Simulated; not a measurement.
# PbTiO3, PBE: a self-consistent calculation at fixed positions

Program: an electronic-structure code (development build), plane waves with its own PAW datasets. The cell matches entry 9011191 of the Crystallography Open Database, at 1.014 times its volume per atom.

## Input

Lengths are in Å, energies in eV and positions fractional. Keys for the starting density, mixing and convergence are left out.

```yaml
crystal:
  lattice:
    - [3.91653586, 0.0, 0.0]
    - [0.0, 3.91653586, 0.0]
    - [0.0, 0.0, 4.1857412]
  atoms:
    - { symbol: Pb, position: [0.0, 0.0, 0.0] }
    - { symbol: Ti, position: [0.5, 0.5, 0.541] }
    - { symbol: O, position: [0.5, 0.5, 0.1148] }
    - { symbol: O, position: [0.5, 0.0, 0.6208] }
    - { symbol: O, position: [0.0, 0.5, 0.6208] }
kpoints:
  mp_grid: { grid: [5, 5, 4], shift: [0.5, 0.5, 0.5] }
magnetization:
  spin_polarized: false
scf:
  occupations: { method: fermi_dirac }
  lower_state_search: "off"
hamiltonian:
  pseudopotentials: { kind: paw }
  xc: pbe
basis:
  ecutwfc: 420
```

## Result

- Free energy: -16112.4760 eV per cell, -3222.4952 eV per atom (its zero depends on the PAW datasets)
- Energy extrapolated to zero smearing: -16112.4760 eV per cell
- Valence electrons: 44
- k-points at the start of the run: 12
- Spin: not polarised

Electrons near each atom are the smooth valence density's integral over a sphere (radii in Å: Pb 1.40, Ti 1.40, O 0.95). The spheres may overlap, only waves up to 11 Å⁻¹ are summed, and the values aren't ionic charges.

| Atom | Electrons |
|---|---|
| Pb 1 | 11.83 |
| Ti 2 | 11.94 |
| O 3 | 5.68 |
| O 4 | 5.70 |
| O 5 | 5.70 |

Long-wave Fourier components of the smooth valence density, as its integral over the cell times exp(-iG·r), in electrons:

| h k l | d, Å | Re | Im |
|---|---|---|---|
| 0 0 1 | 4.186 | -2.51 | 5.94 |
| 0 1 0 | 3.917 | -4.34 | 0.00 |
| 1 0 0 | 3.917 | -4.34 | 0.00 |
| 0 1 1 | 2.860 | 10.5 | 1.11 |
| 0 1 -1 | 2.860 | 10.5 | -1.11 |
| 1 0 1 | 2.860 | 10.5 | 1.11 |
| 1 0 -1 | 2.860 | 10.5 | -1.11 |
| 1 1 0 | 2.769 | 9.27 | 0.00 |
| 1 -1 0 | 2.769 | 9.27 | 0.00 |
| 1 1 1 | 2.310 | 7.91 | -5.99 |
| 1 1 -1 | 2.310 | 7.91 | 5.99 |
| 1 -1 1 | 2.310 | 7.91 | -5.99 |
| 1 -1 -1 | 2.310 | 7.91 | 5.99 |
| 0 0 2 | 2.093 | 9.75 | -12.2 |

This state isn't known to be the ground state.
